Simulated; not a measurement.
# LiRhF6, PBE with spin-orbit coupling: a self-consistent calculation at fixed positions

Program: an electronic-structure code (development build), plane waves with its own PAW datasets. The cell is strained, with displaced atoms. It was generated, and needn't be a real material. It carries a charge of -1 e.

## Input

Lengths are in Å, energies in eV and positions fractional. Keys for the starting density, mixing and convergence are left out.

```yaml
crystal:
  lattice:
    - [2.568824, 4.458536, -0.049419]
    - [-2.563031, 4.455192, -0.04132]
    - [-0.009222, -3.018407, 4.679938]
  atoms:
    - { symbol: Li, position: [0.453069, 0.530921, 0.481581] }
    - { symbol: Rh, position: [0.004244, 0.981142, 0.985864], spin: 1, spin_axis: [-0.26838, 0.67182, -0.69038] }
    - { symbol: F, position: [0.204993, 0.896694, 0.760771] }
    - { symbol: F, position: [0.62594, 0.244196, 0.772094] }
    - { symbol: F, position: [0.919163, 0.637565, 0.797062] }
    - { symbol: F, position: [0.76905, 0.112312, 0.261506] }
    - { symbol: F, position: [0.364793, 0.760768, 0.214866] }
    - { symbol: F, position: [0.095141, 0.400325, 0.243252] }
kpoints:
  mp_grid: { grid: [4, 4, 4], shift: [0.5, 0.0, 0.5] }
magnetization:
  noncollinear: true
  spin_orbit: true
scf:
  occupations: { method: fermi_dirac, width: 0.0273 }
hamiltonian:
  pseudopotentials: { kind: paw_fr }
  xc: pbe
total_charge: -1
basis:
  ecutwfc: 420
```

## Result

- Free energy: -11454.3918 eV per cell, -1431.7990 eV per atom (its zero depends on the PAW datasets)
- Energy extrapolated to zero smearing: -11454.3915 eV per cell
- Valence electrons: 63
- k-points at the start of the run: 64
- Spin: spinor wavefunctions
- Total spin moment of the cell: about (0.0, 0.0, -0.1) μB

Electrons near each atom are the smooth valence density's integral over a sphere (radii in Å: Li 1.40, Rh 1.40, F 0.96). The spheres may overlap, only waves up to 11 Å⁻¹ are summed, and the values aren't ionic charges. The spin moments are the program's own, under a smooth weight round each atom that overlaps its neighbours', so an atom can show some of a neighbour's spin and they needn't add up to the total.

| Atom | Electrons | Spin moment (x, y, z), μB |
|---|---|---|
| Li 1 | 3.06 | 0.00, 0.00, 0.00 |
| Rh 2 | 17.70 | -0.01, -0.01, -0.05 |
| F 3 | 6.82 | 0.04, 0.02, -0.01 |
| F 4 | 6.71 | -0.05, -0.01, -0.02 |
| F 5 | 6.83 | 0.02, -0.03, 0.01 |
| F 6 | 6.68 | 0.02, 0.01, -0.01 |
| F 7 | 6.77 | -0.05, -0.01, -0.02 |
| F 8 | 6.69 | 0.01, -0.01, 0.01 |

Long-wave Fourier components of the smooth valence density, as the integral over the cell of the density times exp(-iG·r), in electrons:

| h k l | d, Å | Re | Im |
|---|---|---|---|
| 0 0 1 | 4.649 | 15.5 | 0.58 |
| 1 1 -1 | 4.270 | 13.5 | -1.28 |
| 0 1 0 | 4.226 | 11.9 | 2.58 |
| 1 0 0 | 4.223 | 15.4 | -1.45 |
| 1 0 -1 | 3.773 | 17.4 | -2.18 |
| 0 1 -1 | 3.761 | 16.3 | 0.76 |
| 1 1 0 | 3.721 | 19.9 | 3.92 |
| 1 1 -2 | 2.773 | 9.73 | -1.44 |
| 0 1 1 | 2.733 | 6.98 | 4.82 |
| 1 0 1 | 2.728 | 8.74 | 1.46 |
| 2 1 -1 | 2.572 | -4.47 | -1.12 |
| 1 2 -1 | 2.570 | -1.33 | 2.08 |
| 1 -1 0 | 2.566 | -4.32 | -1.52 |
| 1 0 -2 | 2.377 | 7.41 | -3.86 |

This state isn't known to be the ground state.
